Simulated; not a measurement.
# Cs3AlF6, PBE: a self-consistent calculation at fixed positions

Program: an electronic-structure code (development build), plane waves with its own PAW datasets. The cell is strained, with displaced atoms. It was generated, and needn't be a real material.

## Input

Lengths are in Å, energies in eV and positions fractional. Keys for the starting density, mixing and convergence are left out.

```yaml
crystal:
  lattice:
    - [0.007404, 4.741614, 4.658654]
    - [4.63042, 0.121561, 4.544497]
    - [4.726476, 4.723513, 0.025504]
  atoms:
    - { symbol: Cs, position: [0.251675, 0.203389, 0.263792] }
    - { symbol: Cs, position: [0.749617, 0.7329, 0.761283] }
    - { symbol: Cs, position: [0.973117, 0.013641, 0.991026] }
    - { symbol: Al, position: [0.460101, 0.490416, 0.533629] }
    - { symbol: F, position: [0.309091, 0.719187, 0.292494] }
    - { symbol: F, position: [0.334034, 0.705602, 0.675271] }
    - { symbol: F, position: [0.707478, 0.286095, 0.689635] }
    - { symbol: F, position: [0.69123, 0.312602, 0.319241] }
    - { symbol: F, position: [0.286585, 0.307553, 0.714527] }
    - { symbol: F, position: [0.705511, 0.698645, 0.309816] }
kpoints:
  mp_grid: { grid: [4, 4, 4], shift: [0.5, 0.5, 0.0] }
magnetization:
  spin_polarized: false
scf:
  occupations: { method: fermi_dirac }
  lower_state_search: "off"
hamiltonian:
  pseudopotentials: { kind: paw }
  xc: pbe
basis:
  ecutwfc: 420
```

## Result

- Free energy: -22413.5448 eV per cell, -2241.3545 eV per atom (its zero depends on the PAW datasets)
- Energy extrapolated to zero smearing: -22413.5448 eV per cell
- Valence electrons: 72
- k-points at the start of the run: 32
- Spin: not polarised

Electrons near each atom are the smooth valence density's integral over a sphere (radii in Å: Cs 1.40, Al 1.40, F 0.96). The spheres may overlap, only waves up to 11 Å⁻¹ are summed, and the values aren't ionic charges.

| Atom | Electrons |
|---|---|
| Cs 1 | 6.69 |
| Cs 2 | 6.69 |
| Cs 3 | 6.75 |
| Al 4 | 4.84 |
| F 5 | 6.74 |
| F 6 | 6.78 |
| F 7 | 6.74 |
| F 8 | 6.74 |
| F 9 | 6.81 |
| F 10 | 6.71 |

Long-wave Fourier components of the smooth valence density, as its integral over the cell times exp(-iG·r), in electrons:

| h k l | d, Å | Re | Im |
|---|---|---|---|
| 1 1 1 | 5.421 | -10.2 | 1.55 |
| 1 0 0 | 5.412 | -8.77 | 1.40 |
| 0 0 1 | 5.381 | -9.40 | 0.49 |
| 0 1 0 | 5.235 | -5.95 | 0.03 |
| 0 1 1 | 4.673 | 12.6 | -2.02 |
| 1 0 1 | 4.669 | 11.2 | 0.66 |
| 1 1 0 | 4.587 | 10.9 | -3.99 |
| 1 1 2 | 3.341 | 6.33 | -0.33 |
| 2 1 1 | 3.323 | 4.11 | 0.82 |
| 1 0 -1 | 3.306 | 5.76 | -0.40 |
| 1 -1 0 | 3.266 | 4.14 | 0.61 |
| 1 2 1 | 3.242 | 3.65 | 4.48 |
| 0 1 -1 | 3.223 | 2.77 | 0.86 |
| 2 1 2 | 2.848 | 5.82 | 1.82 |

This state isn't known to be the ground state.
